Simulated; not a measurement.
# KCdC3O6, r2SCAN: a self-consistent calculation at fixed positions

Program: an electronic-structure code (development build), plane waves with its own PAW datasets. The cell is a known structure type with other elements put in, then strained and with its atoms displaced. It was generated, and needn't be a real material.

## Input

Lengths are in Å, energies in eV and positions fractional. Keys for the starting density, mixing and convergence are left out.

```yaml
crystal:
  lattice:
    - [5.271793, -0.025136, 0.033621]
    - [-0.025136, 5.303514, 0.056076]
    - [0.033621, 0.056076, 5.28145]
  atoms:
    - { symbol: K, position: [0.003333, 0.016062, 0.993257] }
    - { symbol: Cd, position: [0.517447, 0.506998, 0.509594] }
    - { symbol: C, position: [0.006443, 0.496834, 0.504964] }
    - { symbol: C, position: [0.520195, 0.007427, 0.493546] }
    - { symbol: C, position: [0.513309, 0.515001, 0.985162] }
    - { symbol: O, position: [0.996027, 0.248653, 0.493537] }
    - { symbol: O, position: [0.997633, 0.769519, 0.511977] }
    - { symbol: O, position: [0.501864, 0.986437, 0.239492] }
    - { symbol: O, position: [0.502893, 0.013949, 0.755914] }
    - { symbol: O, position: [0.221774, 0.510661, 0.96742] }
    - { symbol: O, position: [0.763106, 0.496307, 0.000255] }
kpoints:
  mp_grid: { grid: [4, 4, 4], shift: [0.0, 0.5, 0.5] }
magnetization:
  spin_polarized: false
scf:
  occupations: { method: fermi_dirac }
  lower_state_search: "off"
hamiltonian:
  pseudopotentials: { kind: paw }
  xc: r2scan
basis:
  ecutwfc: 500
```

## Result

- Free energy: -13963.9787 eV per cell, -1269.4526 eV per atom (its zero depends on the PAW datasets)
- Energy extrapolated to zero smearing: -13963.8933 eV per cell
- Valence electrons: 77
- k-points at the start of the run: 32
- Spin: not polarised

Electrons near each atom are the smooth valence density's integral over a sphere (radii in Å: K 1.40, Cd 1.40, C 1.06, O 0.95). The spheres may overlap, only waves up to 11 Å⁻¹ are summed, and the values aren't ionic charges.

| Atom | Electrons |
|---|---|
| K 1 | 7.82 |
| Cd 2 | 18.71 |
| C 3 | 4.28 |
| C 4 | 4.32 |
| C 5 | 4.11 |
| O 6 | 5.74 |
| O 7 | 5.58 |
| O 8 | 5.69 |
| O 9 | 5.65 |
| O 10 | 5.50 |
| O 11 | 5.74 |

Long-wave Fourier components of the smooth valence density, as its integral over the cell times exp(-iG·r), in electrons:

| h k l | d, Å | Re | Im |
|---|---|---|---|
| 0 1 0 | 5.302 | -12.6 | 0.35 |
| 0 0 1 | 5.280 | -12.7 | 2.91 |
| 1 0 0 | 5.271 | -11.7 | 2.62 |
| 0 1 1 | 3.782 | 9.03 | -2.60 |
| 1 -1 0 | 3.757 | 7.83 | -0.04 |
| 1 0 1 | 3.755 | 10.4 | -2.27 |
| 1 1 0 | 3.720 | 8.63 | -2.77 |
| 1 0 -1 | 3.707 | 8.64 | -1.47 |
| 0 1 -1 | 3.702 | 8.60 | 1.41 |
| 1 1 1 | 3.076 | -6.08 | 1.74 |
| 1 -1 -1 | 3.070 | -5.21 | -0.22 |
| 1 -1 1 | 3.053 | -4.41 | 1.93 |
| 1 1 -1 | 3.007 | -2.13 | -0.61 |
| 0 2 0 | 2.651 | 29.5 | -1.88 |

This state isn't known to be the ground state.
